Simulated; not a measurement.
# Mo2O12Co2Sr4, a composed functional +U: a self-consistent calculation at fixed positions

Program: an electronic-structure code (development build), plane waves with its own PAW datasets. The cell is disordered. It was generated, and needn't be a real material.

## Input

Lengths are in Å, energies in eV and positions fractional. Keys for the starting density, mixing and convergence are left out.

```yaml
crystal:
  lattice:
    - [5.852835, 0.622395, 0.765701]
    - [0.086439, 6.141833, 0.713574]
    - [0.327807, 0.303099, 7.101457]
  atoms:
    - { symbol: Mo, position: [0.898528, 0.540354, 0.822906], spin: 2.0 }
    - { symbol: Mo, position: [0.962734, 0.86899, 0.515222], spin: 2.0 }
    - { symbol: O, position: [0.123332, 0.806253, 0.78359] }
    - { symbol: O, position: [0.040724, 0.597858, 0.336138] }
    - { symbol: O, position: [0.702062, 0.382463, 0.650566] }
    - { symbol: O, position: [0.418668, 0.635561, 0.315599] }
    - { symbol: O, position: [0.019065, 0.224129, 0.227141] }
    - { symbol: O, position: [0.644006, 0.299705, 0.887519] }
    - { symbol: O, position: [0.189321, 0.824231, 0.239616] }
    - { symbol: O, position: [0.355368, 0.893351, 0.63715] }
    - { symbol: O, position: [0.248327, 0.59681, 0.605796] }
    - { symbol: O, position: [0.413076, 0.393242, 0.715809] }
    - { symbol: O, position: [0.517288, 0.659436, 0.516358] }
    - { symbol: O, position: [0.777318, 0.289338, 0.076908] }
    - { symbol: Co, position: [0.739062, 0.405665, 0.357611], spin: 3.0 }
    - { symbol: Co, position: [0.939987, 0.134492, 0.764805], spin: 3.0 }
    - { symbol: Sr, position: [0.301872, 0.539772, 0.02579] }
    - { symbol: Sr, position: [0.817141, 0.856276, 0.115029] }
    - { symbol: Sr, position: [0.284148, 0.257797, 0.45031] }
    - { symbol: Sr, position: [0.345068, 0.050187, 0.934519] }
kpoints:
  mp_grid: { grid: [3, 3, 3], shift: [0.0, 0.0, 0.0] }
magnetization:
  spin_polarized: true
scf:
  occupations: { method: fermi_dirac }
hamiltonian:
  pseudopotentials: { kind: paw }
  xc:
    exchange: { pbe: { weight: 1.0, kappa: 0.813, mu: 0.2151 } }
    correlation: pbesol
  hubbard:
    projectors: atomic
    sites:
      - { species: Co, l: d, u_eff: 1.82 }
      - { species: Mo, l: d, u_eff: 1.11 }
basis:
  ecutwfc: 420
```

## Result

- Free energy: -41159.5658 eV per cell, -2057.9783 eV per atom (its zero depends on the PAW datasets)
- Energy extrapolated to zero smearing: -41159.4221 eV per cell
- Valence electrons: 174
- k-points at the start of the run: 14
- Spin: collinear
- Total spin moment of the cell: about 2.6 μB

Electrons near each atom are the smooth valence density's integral over a sphere (radii in Å: Mo 1.40, O 0.95, Co 1.39, Sr 1.40). The spheres may overlap, only waves up to 11 Å⁻¹ are summed, and the values aren't ionic charges. The spin moments are the program's own, from other spheres that don't overlap.

| Atom | Electrons | Spin moment, μB |
|---|---|---|
| Mo 1 | 12.68 | 1.31 |
| Mo 2 | 12.47 | -1.54 |
| O 3 | 5.66 | 0.07 |
| O 4 | 5.60 | -0.21 |
| O 5 | 5.61 | -0.05 |
| O 6 | 5.54 | -0.03 |
| O 7 | 5.55 | 0.03 |
| O 8 | 5.71 | -0.01 |
| O 9 | 5.61 | -0.23 |
| O 10 | 5.53 | 0.20 |
| O 11 | 5.59 | -0.02 |
| O 12 | 5.59 | -0.10 |
| O 13 | 5.43 | -0.15 |
| O 14 | 5.55 | 0.07 |
| Co 15 | 16.51 | 1.90 |
| Co 16 | 16.82 | 1.32 |
| Sr 17 | 8.28 | 0.03 |
| Sr 18 | 8.23 | 0.01 |
| Sr 19 | 8.26 | -0.01 |
| Sr 20 | 8.25 | -0.02 |

Long-wave Fourier components of the smooth valence density, as the integral over the cell of the density times exp(-iG·r), in electrons:

| h k l | d, Å | Re | Im |
|---|---|---|---|
| 0 0 1 | 6.934 | -13.0 | 13.3 |
| 0 1 0 | 6.071 | -19.3 | -5.50 |
| 1 0 0 | 5.806 | 23.5 | 5.55 |
| 0 1 1 | 4.916 | 15.5 | 0.83 |
| 1 0 1 | 4.853 | 4.14 | 9.05 |
| 1 1 0 | 4.441 | 38.8 | -8.73 |
| 0 1 -1 | 4.284 | 1.30 | -18.9 |
| 1 1 1 | 4.191 | -11.3 | 8.29 |
| 1 0 -1 | 4.136 | -0.72 | -2.02 |
| 1 -1 0 | 3.987 | -6.49 | -14.3 |
| 1 -1 1 | 3.487 | -8.34 | 5.76 |
| 0 0 2 | 3.467 | -15.6 | 12.6 |
| 1 -1 -1 | 3.427 | -10.4 | 3.34 |
| 1 1 -1 | 3.409 | -5.39 | -1.37 |

This state isn't known to be the ground state.
